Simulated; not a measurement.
# BiSn3, PBE: a self-consistent calculation at fixed positions

Program: an electronic-structure code (development build), plane waves with its own PAW datasets. The cell is a known structure type with other elements put in, then strained and with its atoms displaced. It was generated, and needn't be a real material.

## Input

Lengths are in Å, energies in eV and positions fractional. Keys for the starting density, mixing and convergence are left out.

```yaml
crystal:
  lattice:
    - [4.681285, 0.010169, 0.016176]
    - [0.010169, 4.776314, -0.022959]
    - [0.016176, -0.022959, 4.563284]
  atoms:
    - { symbol: Bi, position: [0.001069, 0.009299, 0.067681] }
    - { symbol: Sn, position: [0.016996, 0.382327, 0.455718] }
    - { symbol: Sn, position: [0.424929, 0.084319, 0.474916] }
    - { symbol: Sn, position: [0.462865, 0.463274, 0.942519] }
kpoints:
  mp_grid: { grid: [4, 4, 4], shift: [0.0, 0.0, 0.5] }
magnetization:
  spin_polarized: false
scf:
  occupations: { method: fermi_dirac }
  lower_state_search: "off"
hamiltonian:
  pseudopotentials: { kind: paw }
  xc: pbe
basis:
  ecutwfc: 420
```

## Result

- Free energy: -30464.7515 eV per cell, -7616.1879 eV per atom (its zero depends on the PAW datasets)
- Energy extrapolated to zero smearing: -30464.7119 eV per cell
- Valence electrons: 57
- k-points at the start of the run: 32
- Spin: not polarised

Electrons near each atom are the smooth valence density's integral over a sphere (radii in Å: Bi 1.40, Sn 1.40). The spheres may overlap, only waves up to 11 Å⁻¹ are summed, and the values aren't ionic charges.

| Atom | Electrons |
|---|---|
| Bi 1 | 13.06 |
| Sn 2 | 12.65 |
| Sn 3 | 12.59 |
| Sn 4 | 12.25 |

Long-wave Fourier components of the smooth valence density, as its integral over the cell times exp(-iG·r), in electrons:

| h k l | d, Å | Re | Im |
|---|---|---|---|
| 0 1 0 | 4.776 | 1.98 | -16.0 |
| 1 0 0 | 4.681 | 1.75 | -8.66 |
| 0 0 1 | 4.563 | -0.89 | -5.37 |
| 1 1 0 | 3.350 | 0.58 | -1.38 |
| 1 -1 0 | 3.336 | 6.96 | -0.35 |
| 0 1 -1 | 3.316 | 0.50 | 13.8 |
| 0 1 1 | 3.283 | -3.15 | 1.74 |
| 1 0 1 | 3.279 | -0.95 | -4.85 |
| 1 0 -1 | 3.256 | -0.56 | 10.6 |
| 1 -1 1 | 2.708 | 22.6 | 2.86 |
| 1 1 -1 | 2.703 | 28.1 | 4.21 |
| 1 1 1 | 2.698 | 23.0 | 8.69 |
| 1 -1 -1 | 2.678 | 20.9 | -0.51 |
| 0 2 0 | 2.388 | 15.3 | 3.00 |

This state isn't known to be the ground state.
